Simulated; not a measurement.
# C3NOH5, a composed functional: a self-consistent calculation at fixed positions

Program: an electronic-structure code (development build), plane waves with its own PAW datasets. The system is an isolated atom, molecule or cluster in a periodic box.

## Input

Lengths are in Å, energies in eV and positions fractional. Keys for the starting density, mixing and convergence are left out.

```yaml
crystal:
  lattice:
    - [12.133709, 0.0, 0.0]
    - [0.0, 12.002636, 0.0]
    - [0.0, 0.0, 11.587569]
  atoms:
    - { symbol: C, position: [0.454391389, 0.531532988, 0.434166288] }
    - { symbol: "N", position: [0.355924908, 0.476767068, 0.484456148] }
    - { symbol: O, position: [0.393125873, 0.386908147, 0.544908519] }
    - { symbol: C, position: [0.532878819, 0.583570836, 0.494384117] }
    - { symbol: C, position: [0.599419995, 0.634366873, 0.564993729] }
    - { symbol: H, position: [0.46692669, 0.526136986, 0.344837462] }
    - { symbol: H, position: [0.329316281, 0.537906491, 0.5440076] }
    - { symbol: H, position: [0.399421792, 0.332912527, 0.482720478] }
    - { symbol: H, position: [0.584559566, 0.63787577, 0.655162538] }
    - { symbol: H, position: [0.670683719, 0.667087473, 0.529134343] }
kpoints:
  mp_grid: { grid: [1, 1, 1], shift: [0, 0, 0] }
magnetization:
  spin_polarized: false
scf:
  occupations: { method: fermi_dirac }
hamiltonian:
  pseudopotentials: { kind: paw }
  xc:
    exchange: pbe
    correlation: pbe
    exx: { coeff: 0.195, omega: 0.111 }
basis:
  ecutwfc: 420
```

## Result

- Free energy: -1776.6229 eV per cell, -177.6623 eV per atom (its zero depends on the PAW datasets)
- Valence electrons: 28
- k-points at the start of the run: 1
- Spin: not polarised

Electrons near each atom are the smooth valence density's integral over a sphere (radii in Å: C 1.06, N 1.02, O 0.95, H 0.66). The spheres may overlap, only waves up to 11 Å⁻¹ are summed, and the values aren't ionic charges.

| Atom | Electrons |
|---|---|
| C 1 | 4.76 |
| N 2 | 5.53 |
| O 3 | 6.03 |
| C 4 | 4.46 |
| C 5 | 4.77 |
| H 6 | 0.91 |
| H 7 | 0.90 |
| H 8 | 1.05 |
| H 9 | 0.87 |
| H 10 | 0.91 |

Long-wave Fourier components of the smooth valence density, as its integral over the cell times exp(-iG·r), in electrons:

| h k l | d, Å | Re | Im |
|---|---|---|---|
| 1 0 0 | 12.134 | -21.7 | -5.83 |
| 0 1 0 | 12.003 | -22.5 | 2.11 |
| 0 0 1 | 11.588 | -25.3 | 1.38 |
| 1 1 0 | 8.533 | 11.4 | 3.82 |
| 1 -1 0 | 8.533 | 23.4 | 7.95 |
| 1 0 1 | 8.380 | 18.3 | 4.99 |
| 1 0 -1 | 8.380 | 20.7 | 6.40 |
| 0 1 1 | 8.336 | 20.0 | -1.65 |
| 0 1 -1 | 8.336 | 20.7 | -1.33 |
| 1 1 1 | 6.871 | -9.08 | -6.04 |
| 1 1 -1 | 6.871 | -11.3 | -2.19 |
| 1 -1 1 | 6.871 | -20.4 | -5.67 |
| 1 -1 -1 | 6.871 | -21.9 | -8.69 |
| 2 0 0 | 6.067 | 7.91 | 7.28 |

This state isn't known to be the ground state.
